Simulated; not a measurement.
# ZnWSb6Sr2, a composed functional: a self-consistent calculation at fixed positions

Program: an electronic-structure code (development build), plane waves with its own PAW datasets. The cell is a known structure type with other elements put in, then strained and with its atoms displaced. It was generated, and needn't be a real material.

## Input

Lengths are in Å, energies in eV and positions fractional. Keys for the starting density, mixing and convergence are left out.

```yaml
crystal:
  lattice:
    - [0.040341, 4.984037, 4.972098]
    - [4.980053, 0.041961, 4.970477]
    - [4.976018, 4.978382, 0.045996]
  atoms:
    - { symbol: Zn, position: [0.515835, 0.498456, 0.479211] }
    - { symbol: W, position: [0.027411, 0.970483, 0.011332] }
    - { symbol: Sb, position: [0.744883, 0.282744, 0.255313] }
    - { symbol: Sb, position: [0.25095, 0.717523, 0.27967] }
    - { symbol: Sb, position: [0.275977, 0.750497, 0.765342] }
    - { symbol: Sb, position: [0.733736, 0.251499, 0.743729] }
    - { symbol: Sb, position: [0.292355, 0.280719, 0.707391] }
    - { symbol: Sb, position: [0.724975, 0.72287, 0.253301] }
    - { symbol: Sr, position: [0.258995, 0.218773, 0.254339] }
    - { symbol: Sr, position: [0.759698, 0.739348, 0.745348] }
kpoints:
  mp_grid: { grid: [3, 3, 3], shift: [0.0, 0.5, 0.5] }
magnetization:
  spin_polarized: false
scf:
  occupations: { method: gaussian, width: 0.2144 }
  lower_state_search: "off"
hamiltonian:
  pseudopotentials: { kind: paw }
  xc: { exchange: r2scan, correlation: pbesol }
basis:
  ecutwfc: 500
```

## Result

- Free energy: -59907.2925 eV per cell, -5990.7293 eV per atom (its zero depends on the PAW datasets)
- Energy extrapolated to zero smearing: -59907.2373 eV per cell
- Valence electrons: 136
- k-points at the start of the run: 14
- Spin: not polarised

Electrons near each atom are the smooth valence density's integral over a sphere (radii in Å: Zn 1.40, W 1.40, Sb 1.40, Sr 1.40). The spheres may overlap, only waves up to 11 Å⁻¹ are summed, and the values aren't ionic charges.

| Atom | Electrons |
|---|---|
| Zn 1 | 13.00 |
| W 2 | 12.78 |
| Sb 3 | 13.42 |
| Sb 4 | 13.50 |
| Sb 5 | 13.51 |
| Sb 6 | 13.28 |
| Sb 7 | 13.41 |
| Sb 8 | 13.48 |
| Sr 9 | 8.03 |
| Sr 10 | 8.05 |

Long-wave Fourier components of the smooth valence density, as its integral over the cell times exp(-iG·r), in electrons:

| h k l | d, Å | Re | Im |
|---|---|---|---|
| 1 1 1 | 5.771 | -6.78 | -1.77 |
| 1 0 0 | 5.709 | -8.34 | -0.54 |
| 0 1 0 | 5.707 | -8.11 | 2.25 |
| 0 0 1 | 5.700 | -5.11 | -2.47 |
| 1 0 1 | 4.960 | 30.7 | -2.36 |
| 0 1 1 | 4.958 | 31.4 | 8.13 |
| 1 1 0 | 4.948 | 32.5 | -0.95 |
| 2 1 1 | 3.520 | 9.56 | -10.8 |
| 1 1 2 | 3.519 | 9.03 | 10.8 |
| 1 2 1 | 3.518 | 10.8 | 13.0 |
| 1 -1 0 | 3.494 | 8.27 | -6.77 |
| 1 0 -1 | 3.487 | 9.47 | 2.14 |
| 0 1 -1 | 3.486 | 9.68 | 0.99 |
| 2 1 2 | 3.006 | -0.17 | -4.33 |

This state isn't known to be the ground state.
